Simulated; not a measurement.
# W, PBE with spin-orbit coupling: a self-consistent calculation at fixed positions

Program: an electronic-structure code (development build), plane waves with its own PAW datasets. The cell matches entry 9006494 of the Crystallography Open Database, at 1.039 times its volume per atom.

## Input

Lengths are in Å, energies in eV and positions fractional. Keys for the starting density, mixing and convergence are left out.

```yaml
crystal:
  lattice:
    - [-1.6115968, 1.6115968, 1.6115968]
    - [1.6115968, -1.6115968, 1.6115968]
    - [1.6115968, 1.6115968, -1.6115968]
  atoms:
    - { symbol: W, position: [0.0, 0.0, 0.0], spin: 1, spin_axis: [0.57735, 0.57735, -0.57735] }
kpoints:
  mp_grid: { grid: [8, 8, 8], shift: [0.5, 0.5, 0.5] }
magnetization:
  noncollinear: true
  spin_orbit: true
scf:
  occupations: { method: fermi_dirac, width: 0.0385 }
hamiltonian:
  pseudopotentials: { kind: paw_fr }
  xc: pbe
basis:
  ecutwfc: 420
```

## Result

- Free energy: -10409.4592 eV per cell, -10409.4592 eV per atom (its zero depends on the PAW datasets)
- Energy extrapolated to zero smearing: -10409.4575 eV per cell
- Valence electrons: 14
- k-points at the start of the run: 60
- Spin: spinor wavefunctions, with every site's spin moment under 0.01 μB

Electrons near each atom are the smooth valence density's integral over a sphere (radii in Å: W 1.40). The spheres may overlap, only waves up to 11 Å⁻¹ are summed, and the values aren't ionic charges.

| Atom | Electrons |
|---|---|
| W 1 | 12.52 |

Long-wave Fourier components of the smooth valence density, as its integral over the cell times exp(-iG·r), in electrons:

| h k l | d, Å | Re | Im |
|---|---|---|---|
| 0 0 1 | 2.279 | 4.92 | 0.00 |
| 0 1 0 | 2.279 | 4.92 | 0.00 |
| 0 1 -1 | 2.279 | 4.92 | 0.00 |
| 1 0 0 | 2.279 | 4.92 | 0.00 |
| 1 0 -1 | 2.279 | 4.92 | 0.00 |
| 1 -1 0 | 2.279 | 4.92 | 0.00 |
| 1 1 -1 | 1.612 | 2.26 | 0.00 |
| 1 -1 1 | 1.612 | 2.26 | 0.00 |
| 1 -1 -1 | 1.612 | 2.26 | 0.00 |
| 0 2 -1 | 1.316 | 1.11 | 0.00 |
| 1 1 0 | 1.316 | 1.11 | 0.00 |
| 1 1 -2 | 1.316 | 1.11 | 0.00 |
| 2 0 -1 | 1.316 | 1.11 | 0.00 |
| 0 1 1 | 1.316 | 1.11 | 0.00 |

This state isn't known to be the ground state.
